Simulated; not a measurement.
# EuTb2Mg2, a composed functional: a self-consistent calculation at fixed positions

Program: an electronic-structure code (development build), plane waves with its own PAW datasets. The cell is a known structure type with other elements put in, at an estimated volume. It was generated, and needn't be a real material.

## Input

Lengths are in Å, energies in eV and positions fractional. Keys for the starting density, mixing and convergence are left out.

```yaml
crystal:
  lattice:
    - [4.680668, 0.0, 0.0]
    - [-2.340334, 4.053581, 0.0]
    - [0.0, 0.0, 7.687161]
  atoms:
    - { symbol: Eu, position: [0.0, 0.0, 0.0] }
    - { symbol: Tb, position: [0.6667, 0.3333, 0.24992] }
    - { symbol: Tb, position: [0.3333, 0.6667, 0.75008] }
    - { symbol: Mg, position: [0.6667, 0.3333, 0.6276] }
    - { symbol: Mg, position: [0.3333, 0.6667, 0.3724] }
kpoints:
  mp_grid: { grid: [5, 5, 3], shift: [0.0, 0.0, 0.5] }
magnetization:
  spin_polarized: false
scf:
  occupations: { method: fermi_dirac }
  lower_state_search: "off"
hamiltonian:
  pseudopotentials: { kind: paw }
  xc: { exchange: { slater: 0.85, rpbe: 0.15 }, correlation: lyp }
basis:
  ecutwfc: 420
```

## Result

- Free energy: -31689.8670 eV per cell, -6337.9734 eV per atom (its zero depends on the PAW datasets)
- Energy extrapolated to zero smearing: -31688.6291 eV per cell
- Valence electrons: 75
- k-points at the start of the run: 24
- Spin: not polarised

Electrons near each atom are the smooth valence density's integral over a sphere (radii in Å: Eu 1.40, Tb 1.40, Mg 1.40). The spheres may overlap, only waves up to 11 Å⁻¹ are summed, and the values aren't ionic charges.

| Atom | Electrons |
|---|---|
| Eu 1 | 14.81 |
| Tb 2 | 17.01 |
| Tb 3 | 17.01 |
| Mg 4 | 9.10 |
| Mg 5 | 9.10 |

Long-wave Fourier components of the smooth valence density, as its integral over the cell times exp(-iG·r), in electrons:

| h k l | d, Å | Re | Im |
|---|---|---|---|
| 0 0 1 | 7.687 | 2.28 | 0.00 |
| 1 0 0 | 4.054 | -10.0 | 0.00 |
| 0 1 0 | 4.054 | -10.0 | 0.00 |
| 1 -1 0 | 4.054 | -10.1 | 0.00 |
| 0 0 2 | 3.844 | -16.2 | 0.00 |
| 1 0 1 | 3.586 | 29.4 | 0.00 |
| 1 0 -1 | 3.586 | 3.13 | 0.00 |
| 0 1 1 | 3.586 | 3.13 | 0.00 |
| 0 1 -1 | 3.586 | 29.4 | 0.00 |
| 1 -1 1 | 3.586 | 3.14 | 0.00 |
| 1 -1 -1 | 3.586 | 29.4 | 0.00 |
| 0 1 2 | 2.789 | 8.40 | 0.00 |
| 0 1 -2 | 2.789 | 32.0 | 0.00 |
| 1 0 2 | 2.789 | 32.0 | 0.00 |

This state isn't known to be the ground state.
